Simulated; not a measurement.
# N8B4Li12, r2SCAN: a self-consistent calculation at fixed positions

Program: an electronic-structure code (development build), plane waves with its own PAW datasets. The cell is disordered. It was generated, and needn't be a real material.

## Input

Lengths are in Å, energies in eV and positions fractional. Keys for the starting density, mixing and convergence are left out.

```yaml
crystal:
  lattice:
    - [6.402849, -0.264274, -0.580935]
    - [0.386434, 5.979229, 0.358087]
    - [0.727718, -0.252975, 6.587946]
  atoms:
    - { symbol: "N", position: [0.858547, 0.815356, 0.774945] }
    - { symbol: "N", position: [0.580973, 0.8462, 0.447976] }
    - { symbol: "N", position: [0.697086, 0.040932, 0.146678] }
    - { symbol: "N", position: [0.295721, 0.172286, 0.192501] }
    - { symbol: "N", position: [0.068085, 0.901771, 0.178211] }
    - { symbol: "N", position: [0.069647, 0.393204, 0.573311] }
    - { symbol: "N", position: [0.898891, 0.230373, 0.44635] }
    - { symbol: "N", position: [0.293182, 0.465812, 0.0508] }
    - { symbol: B, position: [0.108838, 0.832404, 0.90901] }
    - { symbol: B, position: [0.015227, 0.538656, 0.998292] }
    - { symbol: B, position: [0.006052, 0.446424, 0.280895] }
    - { symbol: B, position: [0.023026, 0.195189, 0.110982] }
    - { symbol: Li, position: [0.878745, 0.267668, 0.819532] }
    - { symbol: Li, position: [0.759869, 0.55276, 0.56223] }
    - { symbol: Li, position: [0.431064, 0.862878, 0.735339] }
    - { symbol: Li, position: [0.389815, 0.843801, 0.107057] }
    - { symbol: Li, position: [0.330042, 0.476412, 0.730609] }
    - { symbol: Li, position: [0.100891, 0.015677, 0.609736] }
    - { symbol: Li, position: [0.604277, 0.173101, 0.573109] }
    - { symbol: Li, position: [0.503599, 0.19499, 0.935747] }
    - { symbol: Li, position: [0.793992, 0.727508, 0.225025] }
    - { symbol: Li, position: [0.644558, 0.583031, 0.919692] }
    - { symbol: Li, position: [0.631382, 0.362266, 0.244512] }
    - { symbol: Li, position: [0.311199, 0.558938, 0.367025] }
kpoints:
  mp_grid: { grid: [3, 3, 3], shift: [0.0, 0.5, 0.0] }
magnetization:
  spin_polarized: false
scf:
  occupations: { method: fermi_dirac, width: 0.0462 }
  lower_state_search: "off"
hamiltonian:
  pseudopotentials: { kind: paw }
  xc: r2scan
basis:
  ecutwfc: 500
```

## Result

- Free energy: -6147.9956 eV per cell, -256.1665 eV per atom (its zero depends on the PAW datasets)
- Energy extrapolated to zero smearing: -6147.9659 eV per cell
- Valence electrons: 88
- k-points at the start of the run: 14
- Spin: not polarised

Electrons near each atom are the smooth valence density's integral over a sphere (radii in Å: N 1.02, B 1.15, Li 1.40). The spheres may overlap, only waves up to 11 Å⁻¹ are summed, and the values aren't ionic charges.

| Atom | Electrons |
|---|---|
| N 1 | 4.49 |
| N 2 | 4.44 |
| N 3 | 4.42 |
| N 4 | 4.49 |
| N 5 | 4.58 |
| N 6 | 4.65 |
| N 7 | 4.65 |
| N 8 | 4.59 |
| B 9 | 2.62 |
| B 10 | 2.58 |
| B 11 | 2.69 |
| B 12 | 2.59 |
| Li 13 | 3.04 |
| Li 14 | 3.08 |
| Li 15 | 2.89 |
| Li 16 | 3.08 |
| Li 17 | 2.98 |
| Li 18 | 2.87 |
| Li 19 | 2.94 |
| Li 20 | 3.13 |
| Li 21 | 3.42 |
| Li 22 | 2.86 |
| Li 23 | 2.90 |
| Li 24 | 2.87 |

Long-wave Fourier components of the smooth valence density, as its integral over the cell times exp(-iG·r), in electrons:

| h k l | d, Å | Re | Im |
|---|---|---|---|
| 0 0 1 | 6.629 | 3.89 | -7.86 |
| 1 0 0 | 6.432 | 6.62 | 1.54 |
| 0 1 0 | 5.999 | 0.71 | -3.27 |
| 1 0 1 | 4.664 | -4.40 | -5.49 |
| 1 0 -1 | 4.569 | 0.81 | -7.58 |
| 0 1 1 | 4.511 | -2.59 | -1.06 |
| 1 1 0 | 4.425 | -4.68 | 1.75 |
| 0 1 -1 | 4.387 | 5.64 | 6.67 |
| 1 -1 0 | 4.350 | 0.11 | 7.99 |
| 1 1 1 | 3.741 | 3.61 | 9.59 |
| 1 -1 -1 | 3.647 | 3.34 | -7.95 |
| 1 -1 1 | 3.626 | 4.76 | -7.58 |
| 1 1 -1 | 3.623 | 2.41 | 9.06 |
| 0 0 2 | 3.314 | -0.82 | -9.40 |

This state isn't known to be the ground state.
